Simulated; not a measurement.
# Bi2Pt2Hg2, PBE: a self-consistent calculation at fixed positions

Program: an electronic-structure code (development build), plane waves with its own PAW datasets. The cell is a known structure type with other elements put in, at an estimated volume. It was generated, and needn't be a real material.

## Input

Lengths are in Å, energies in eV and positions fractional. Keys for the starting density, mixing and convergence are left out.

```yaml
crystal:
  lattice:
    - [2.282273, 3.953012, 0.0]
    - [-2.282273, 3.953012, 0.0]
    - [0.0, 0.0, 8.633026]
  atoms:
    - { symbol: Bi, position: [0.3333, 0.3334, 0.75] }
    - { symbol: Bi, position: [0.6666, 0.6667, 0.25] }
    - { symbol: Pt, position: [0.0, 0.0, 0.0] }
    - { symbol: Pt, position: [0.0, 0.0, 0.5] }
    - { symbol: Hg, position: [0.3333, 0.3334, 0.25] }
    - { symbol: Hg, position: [0.6666, 0.6667, 0.75] }
kpoints:
  mp_grid: { grid: [5, 5, 2], shift: [0.0, 0.0, 0.0] }
magnetization:
  spin_polarized: false
scf:
  occupations: { method: gaussian, width: 0.2398 }
  lower_state_search: "off"
hamiltonian:
  pseudopotentials: { kind: paw }
  xc: pbe
basis:
  ecutwfc: 420
```

## Result

- Free energy: -77460.7481 eV per cell, -12910.1247 eV per atom (its zero depends on the PAW datasets)
- Energy extrapolated to zero smearing: -77460.6993 eV per cell
- Valence electrons: 106
- k-points at the start of the run: 18
- Spin: not polarised

Electrons near each atom are the smooth valence density's integral over a sphere (radii in Å: Bi 1.40, Pt 1.40, Hg 1.40). The spheres may overlap, only waves up to 11 Å⁻¹ are summed, and the values aren't ionic charges.

| Atom | Electrons |
|---|---|
| Bi 1 | 12.89 |
| Bi 2 | 12.89 |
| Pt 3 | 16.64 |
| Pt 4 | 16.64 |
| Hg 5 | 18.75 |
| Hg 6 | 18.75 |

Long-wave Fourier components of the smooth valence density, as its integral over the cell times exp(-iG·r), in electrons:

| h k l | d, Å | Re | Im |
|---|---|---|---|
| 0 0 2 | 4.316 | -24.4 | 0.00 |
| 0 1 0 | 3.953 | 1.73 | 0.01 |
| 1 0 0 | 3.953 | 1.73 | -0.01 |
| 1 1 0 | 3.953 | 1.74 | 0.00 |
| 0 1 1 | 3.594 | -8.51 | 0.00 |
| 0 1 -1 | 3.594 | 8.51 | 0.00 |
| 1 0 1 | 3.594 | -8.51 | 0.00 |
| 1 0 -1 | 3.594 | 8.51 | 0.00 |
| 1 1 1 | 3.594 | 8.51 | 0.00 |
| 1 1 -1 | 3.594 | -8.51 | 0.00 |
| 0 1 2 | 2.915 | 40.9 | -0.01 |
| 0 1 -2 | 2.915 | 40.9 | -0.01 |
| 1 0 2 | 2.915 | 40.9 | 0.01 |
| 1 0 -2 | 2.915 | 40.9 | 0.01 |

This state isn't known to be the ground state.
